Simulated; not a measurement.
# Se8As2Sc3Na, r2SCAN: a self-consistent calculation at fixed positions

Program: an electronic-structure code (development build), plane waves with its own PAW datasets. The cell is a known structure type with other elements put in, at an estimated volume. It was generated, and needn't be a real material.

## Input

Lengths are in Å, energies in eV and positions fractional. Keys for the starting density, mixing and convergence are left out.

```yaml
crystal:
  lattice:
    - [7.930373, 0.0, 0.0]
    - [-3.965186, 6.867905, 0.0]
    - [0.0, 0.0, 6.391568]
  atoms:
    - { symbol: Se, position: [0.33333, 0.66667, 0.76685] }
    - { symbol: Se, position: [0.66667, 0.33333, 0.23315] }
    - { symbol: Se, position: [0.65026, 0.82513, 0.23565] }
    - { symbol: Se, position: [0.17487, 0.82513, 0.23565] }
    - { symbol: Se, position: [0.17487, 0.34974, 0.23565] }
    - { symbol: Se, position: [0.82513, 0.65026, 0.76435] }
    - { symbol: Se, position: [0.82513, 0.17487, 0.76435] }
    - { symbol: Se, position: [0.34974, 0.17487, 0.76435] }
    - { symbol: As, position: [0.33333, 0.66667, 0.39265] }
    - { symbol: As, position: [0.66667, 0.33333, 0.60735] }
    - { symbol: Sc, position: [0.5, 0.0, 0.0] }
    - { symbol: Sc, position: [0.0, 0.5, 0.0] }
    - { symbol: Sc, position: [0.5, 0.5, 0.0] }
    - { symbol: Na, position: [0.0, 0.0, 0.5] }
kpoints:
  mp_grid: { grid: [3, 3, 3], shift: [0.0, 0.0, 0.0] }
magnetization:
  spin_polarized: false
scf:
  occupations: { method: fermi_dirac, width: 0.0222 }
  lower_state_search: "off"
hamiltonian:
  pseudopotentials: { kind: paw }
  xc: r2scan
basis:
  ecutwfc: 500
```

## Result

- Free energy: -61479.9827 eV per cell, -4391.4273 eV per atom (its zero depends on the PAW datasets)
- Energy extrapolated to zero smearing: -61479.9827 eV per cell
- Valence electrons: 200
- k-points at the start of the run: 7
- Spin: not polarised

Electrons near each atom are the smooth valence density's integral over a sphere (radii in Å: Se 1.40, As 1.40, Sc 1.40, Na 1.40). The spheres may overlap, only waves up to 11 Å⁻¹ are summed, and the values aren't ionic charges.

| Atom | Electrons |
|---|---|
| Se 1 | 15.23 |
| Se 2 | 15.23 |
| Se 3 | 15.17 |
| Se 4 | 15.17 |
| Se 5 | 15.17 |
| Se 6 | 15.17 |
| Se 7 | 15.17 |
| Se 8 | 15.17 |
| As 9 | 14.17 |
| As 10 | 14.17 |
| Sc 11 | 9.53 |
| Sc 12 | 9.53 |
| Sc 13 | 9.53 |
| Na 14 | 8.25 |

Long-wave Fourier components of the smooth valence density, as its integral over the cell times exp(-iG·r), in electrons:

| h k l | d, Å | Re | Im |
|---|---|---|---|
| 1 -1 0 | 6.868 | -20.1 | 0.00 |
| 1 0 0 | 6.868 | -20.1 | 0.00 |
| 0 1 0 | 6.868 | -20.1 | 0.00 |
| 0 0 1 | 6.392 | 9.96 | 0.00 |
| 1 -1 1 | 4.679 | 9.08 | 0.00 |
| 1 -1 -1 | 4.679 | -23.2 | 0.00 |
| 0 1 1 | 4.679 | 9.08 | 0.00 |
| 0 1 -1 | 4.679 | -23.2 | 0.00 |
| 1 0 1 | 4.679 | -23.2 | 0.00 |
| 1 0 -1 | 4.679 | 9.08 | 0.00 |
| 2 -1 0 | 3.965 | 23.3 | 0.00 |
| 1 -2 0 | 3.965 | 23.3 | 0.00 |
| 1 1 0 | 3.965 | 23.3 | 0.00 |
| 2 -2 0 | 3.434 | -30.1 | 0.00 |

This state isn't known to be the ground state.
